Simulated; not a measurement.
# B7Lu4, r2SCAN: a self-consistent calculation at fixed positions

Program: an electronic-structure code (development build), plane waves with its own PAW datasets. The cell is a crystal's, with a point defect. It was generated, and needn't be a real material.

## Input

Lengths are in Å, energies in eV and positions fractional. Keys for the starting density, mixing and convergence are left out.

```yaml
crystal:
  lattice:
    - [1.603841, 2.859466, -3.603256]
    - [-3.150413, 5.709511, 0.017923]
    - [3.212908, 0.047903, 3.641858]
  atoms:
    - { symbol: B, position: [0.417281, 0.109527, 0.906749] }
    - { symbol: B, position: [0.430789, 0.640752, 0.914567] }
    - { symbol: B, position: [0.935014, 0.344842, 0.409154] }
    - { symbol: B, position: [0.930602, 0.86502, 0.411212] }
    - { symbol: B, position: [0.093125, 0.150021, 0.584274] }
    - { symbol: B, position: [0.044436, 0.645566, 0.569995] }
    - { symbol: B, position: [0.584429, 0.38017, 0.081329] }
    - { symbol: Lu, position: [0.020099, 0.000809, 0.011436] }
    - { symbol: Lu, position: [0.990016, 0.510386, 0.00709] }
    - { symbol: Lu, position: [0.507407, 0.243953, 0.529709] }
    - { symbol: Lu, position: [0.503454, 0.772175, 0.527897] }
kpoints:
  mp_grid: { grid: [4, 3, 4], shift: [0.0, 0.0, 0.5] }
magnetization:
  spin_polarized: false
scf:
  occupations: { method: fermi_dirac, width: 0.0646 }
  lower_state_search: "off"
hamiltonian:
  pseudopotentials: { kind: paw }
  xc: r2scan
basis:
  ecutwfc: 500
```

## Result

- Free energy: -60074.1550 eV per cell, -5461.2868 eV per atom (its zero depends on the PAW datasets)
- Energy extrapolated to zero smearing: -60074.1228 eV per cell
- Valence electrons: 121
- k-points at the start of the run: 24
- Spin: not polarised

Electrons near each atom are the smooth valence density's integral over a sphere (radii in Å: B 1.15, Lu 1.40). The spheres may overlap, only waves up to 11 Å⁻¹ are summed, and the values aren't ionic charges.

| Atom | Electrons |
|---|---|
| B 1 | 2.90 |
| B 2 | 2.82 |
| B 3 | 3.20 |
| B 4 | 2.98 |
| B 5 | 3.31 |
| B 6 | 3.07 |
| B 7 | 2.92 |
| Lu 8 | 23.22 |
| Lu 9 | 23.18 |
| Lu 10 | 23.22 |
| Lu 11 | 23.25 |

Long-wave Fourier components of the smooth valence density, as the integral over the cell of the density times exp(-iG·r), in electrons:

| h k l | d, Å | Re | Im |
|---|---|---|---|
| 0 1 0 | 5.955 | 2.73 | -0.45 |
| 0 0 1 | 4.473 | -1.31 | 6.03 |
| 1 0 0 | 4.414 | 1.93 | -0.80 |
| 1 1 0 | 4.142 | -1.88 | -2.63 |
| 0 1 -1 | 4.021 | -4.19 | -0.51 |
| 1 1 -1 | 3.874 | 4.46 | -0.25 |
| 1 0 -1 | 3.627 | 63.0 | 7.34 |
| 0 1 1 | 3.253 | -4.31 | 1.38 |
| 1 -1 0 | 3.150 | -2.97 | -6.02 |
| 0 2 0 | 2.978 | -1.01 | -0.37 |
| 1 2 -1 | 2.966 | 1.62 | -1.79 |
| 1 2 0 | 2.868 | 60.7 | -6.49 |
| 1 0 1 | 2.811 | 60.1 | -11.4 |
| 0 2 -1 | 2.773 | 61.8 | 1.27 |

This state isn't known to be the ground state.
